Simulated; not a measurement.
# S4GeCdCu2, PBE with spin-orbit coupling: a self-consistent calculation at fixed positions

Program: an electronic-structure code (development build), plane waves with its own PAW datasets. The cell is a known structure type with other elements put in, at an estimated volume. It was generated, and needn't be a real material.

## Input

Lengths are in Å, energies in eV and positions fractional. Keys for the starting density, mixing and convergence are left out.

```yaml
crystal:
  lattice:
    - [0.0, 5.507629, 0.0]
    - [5.507629, 0.0, 0.0]
    - [2.753814, 2.753814, -5.290678]
  atoms:
    - { symbol: S, position: [0.4, 0.4, 0.7358] }
    - { symbol: S, position: [0.6, 0.1358, 0.2642] }
    - { symbol: S, position: [0.8642, 0.8642, 0.7358] }
    - { symbol: S, position: [0.1358, 0.6, 0.2642] }
    - { symbol: Ge, position: [0.5, 0.5, 0.0] }
    - { symbol: Cd, position: [0.0, 0.0, 0.0] }
    - { symbol: Cu, position: [0.75, 0.25, 0.5] }
    - { symbol: Cu, position: [0.25, 0.75, 0.5] }
kpoints:
  mp_grid: { grid: [4, 4, 4], shift: [0.0, 0.0, 0.0] }
magnetization:
  noncollinear: true
  spin_orbit: true
scf:
  occupations: { method: fermi_dirac }
hamiltonian:
  pseudopotentials: { kind: paw_fr }
  xc: pbe
basis:
  ecutwfc: 420
```

## Result

- Free energy: -29414.8729 eV per cell, -3676.8591 eV per atom (its zero depends on the PAW datasets)
- Energy extrapolated to zero smearing: -29414.8683 eV per cell
- Valence electrons: 96
- k-points at the start of the run: 13
- Spin: spinor wavefunctions, with every site's spin moment under 0.01 μB

Electrons near each atom are the smooth valence density's integral over a sphere (radii in Å: S 1.32, Ge 1.40, Cd 1.40, Cu 1.40). The spheres may overlap, only waves up to 11 Å⁻¹ are summed, and the values aren't ionic charges.

| Atom | Electrons |
|---|---|
| S 1 | 5.44 |
| S 2 | 5.44 |
| S 3 | 5.44 |
| S 4 | 5.44 |
| Ge 5 | 13.21 |
| Cd 6 | 18.85 |
| Cu 7 | 18.75 |
| Cu 8 | 18.75 |

Long-wave Fourier components of the smooth valence density, as the integral over the cell of the density times exp(-iG·r), in electrons:

| h k l | d, Å | Re | Im |
|---|---|---|---|
| 0 0 1 | 5.291 | -6.87 | 0.00 |
| 0 1 0 | 4.886 | 3.78 | 0.00 |
| 0 1 1 | 4.886 | 3.78 | 0.00 |
| 1 0 0 | 4.886 | 3.78 | 0.00 |
| 1 0 1 | 4.886 | 3.78 | 0.00 |
| 1 1 1 | 3.894 | -5.69 | 0.00 |
| 1 -1 0 | 3.894 | -5.69 | 0.00 |
| 1 1 2 | 3.136 | 53.3 | -11.1 |
| 1 1 0 | 3.136 | 53.3 | 11.1 |
| 1 -1 1 | 3.136 | 53.3 | 11.1 |
| 1 -1 -1 | 3.136 | 53.3 | -11.1 |
| 0 1 2 | 2.970 | 4.84 | 0.00 |
| 0 1 -1 | 2.970 | 4.84 | 0.00 |
| 1 0 2 | 2.970 | 4.84 | 0.00 |

This state isn't known to be the ground state.
